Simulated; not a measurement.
# HfLi2F6, r2SCAN with spin-orbit coupling: a self-consistent calculation at fixed positions

Program: an electronic-structure code (development build), plane waves with its own PAW datasets. The cell matches entry 4331655 of the Crystallography Open Database, at 1.043 times its volume per atom.

## Input

Lengths are in Å, energies in eV and positions fractional. Keys for the starting density, mixing and convergence are left out.

```yaml
crystal:
  lattice:
    - [2.522423, 4.368962, 0.0]
    - [-2.522423, 4.368962, 0.0]
    - [0.0, 0.0, 4.710302]
  atoms:
    - { symbol: Hf, position: [0.0, 0.0, 0.0] }
    - { symbol: Li, position: [0.3333, 0.3334, 0.5] }
    - { symbol: Li, position: [0.6667, 0.6666, 0.5] }
    - { symbol: F, position: [0.0, 0.3278, 0.2554] }
    - { symbol: F, position: [0.6722, 0.0, 0.2554] }
    - { symbol: F, position: [0.3278, 0.6722, 0.2554] }
    - { symbol: F, position: [0.6722, 0.3278, 0.7446] }
    - { symbol: F, position: [0.3278, 0.0, 0.7446] }
    - { symbol: F, position: [0.0, 0.6722, 0.7446] }
kpoints:
  mp_grid: { grid: [4, 4, 4], shift: [0.0, 0.0, 0.0] }
magnetization:
  noncollinear: true
  spin_orbit: true
scf:
  occupations: { method: fermi_dirac }
hamiltonian:
  pseudopotentials: { kind: paw_fr }
  xc: r2scan
basis:
  ecutwfc: 500
```

## Result

- Free energy: -20991.9533 eV per cell, -2332.4393 eV per atom (its zero depends on the PAW datasets)
- Energy extrapolated to zero smearing: -20991.9533 eV per cell
- Valence electrons: 74
- k-points at the start of the run: 24
- Spin: spinor wavefunctions, with every site's spin moment under 0.01 μB

Electrons near each atom are the smooth valence density's integral over a sphere (radii in Å: Hf 1.40, Li 1.40, F 0.96). The spheres may overlap, only waves up to 11 Å⁻¹ are summed, and the values aren't ionic charges.

| Atom | Electrons |
|---|---|
| Hf 1 | 24.17 |
| Li 2 | 3.26 |
| Li 3 | 3.26 |
| F 4 | 6.77 |
| F 5 | 6.77 |
| F 6 | 6.77 |
| F 7 | 6.77 |
| F 8 | 6.77 |
| F 9 | 6.77 |

Long-wave Fourier components of the smooth valence density, as its integral over the cell times exp(-iG·r), in electrons:

| h k l | d, Å | Re | Im |
|---|---|---|---|
| 0 0 1 | 4.710 | 15.4 | 0.00 |
| 0 1 0 | 4.369 | 19.2 | 0.00 |
| 1 0 0 | 4.369 | 19.2 | 0.00 |
| 1 1 0 | 4.369 | 19.2 | 0.00 |
| 0 1 1 | 3.203 | 19.8 | 0.00 |
| 0 1 -1 | 3.203 | 19.8 | 0.00 |
| 1 0 1 | 3.203 | 19.8 | 0.00 |
| 1 0 -1 | 3.203 | 19.8 | 0.00 |
| 1 1 1 | 3.203 | 19.8 | 0.00 |
| 1 1 -1 | 3.203 | 19.8 | 0.00 |
| 1 2 0 | 2.522 | 3.86 | 0.00 |
| 1 -1 0 | 2.522 | 3.86 | 0.00 |
| 2 1 0 | 2.522 | 3.86 | 0.00 |
| 0 0 2 | 2.355 | -10.4 | 0.00 |

This state isn't known to be the ground state.
